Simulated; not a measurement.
# Ga2Ni2Y, PBE0: a self-consistent calculation at fixed positions

Program: an electronic-structure code (development build), plane waves with its own PAW datasets. The cell is a known structure type with other elements put in, then strained and with its atoms displaced. It was generated, and needn't be a real material.

## Input

Lengths are in Å, energies in eV and positions fractional. Keys for the starting density, mixing and convergence are left out.

```yaml
crystal:
  lattice:
    - [0.002835, 3.904625, -0.036753]
    - [3.978691, 0.002835, 0.015049]
    - [1.972567, 1.998169, -4.852781]
  atoms:
    - { symbol: Ga, position: [0.384665, 0.330766, 0.300277] }
    - { symbol: Ga, position: [0.633006, 0.579037, 0.741247] }
    - { symbol: Ni, position: [0.775244, 0.245871, 0.476728] }
    - { symbol: Ni, position: [0.237878, 0.713235, 0.501617] }
    - { symbol: "Y", position: [0.021763, 0.966896, 0.038558] }
kpoints:
  mp_grid: { grid: [3, 3, 2], shift: [0, 0, 0] }
magnetization:
  spin_polarized: false
scf:
  occupations: { method: fermi_dirac, width: 0.0145 }
hamiltonian:
  pseudopotentials: { kind: paw }
  xc: pbe0
basis:
  ecutwfc: 420
```

## Result

The hybrid ran on the mesh above. Its free energy and density were then corrected to a 5×5×4 mesh, by adding the change that a PBE run showed between the two meshes.

- Free energy: -23095.2822 eV per cell, -4619.0564 eV per atom (its zero depends on the PAW datasets)
- Valence electrons: 73
- k-points at the start of the run: 10
- Spin: not polarised

Electrons near each atom are the smooth valence density's integral over a sphere (radii in Å: Ga 1.40, Ni 1.38, Y 1.40). The spheres may overlap, only waves up to 11 Å⁻¹ are summed, and the values aren't ionic charges.

| Atom | Electrons |
|---|---|
| Ga 1 | 12.95 |
| Ga 2 | 12.47 |
| Ni 3 | 18.27 |
| Ni 4 | 18.19 |
| Y 5 | 8.84 |

Long-wave Fourier components of the smooth valence density, as its integral over the cell times exp(-iG·r), in electrons:

| h k l | d, Å | Re | Im |
|---|---|---|---|
| 0 0 1 | 4.841 | -28.4 | -3.58 |
| 0 1 0 | 3.690 | -10.5 | -3.09 |
| 0 1 1 | 3.670 | -4.00 | -1.80 |
| 1 0 1 | 3.644 | -6.26 | -0.33 |
| 1 0 0 | 3.598 | -4.42 | -0.23 |
| 1 1 1 | 2.789 | -4.15 | -3.20 |
| 1 -1 0 | 2.784 | -5.15 | -2.96 |
| 0 1 -1 | 2.516 | 20.5 | 7.48 |
| 1 0 2 | 2.511 | 16.6 | -7.18 |
| 0 1 2 | 2.497 | 20.2 | -0.44 |
| 1 0 -1 | 2.465 | 12.5 | 1.93 |
| 1 -1 1 | 2.433 | 24.8 | -3.27 |
| 1 1 2 | 2.425 | 21.2 | 4.03 |
| 0 0 2 | 2.421 | 12.7 | 5.31 |

This state isn't known to be the ground state.
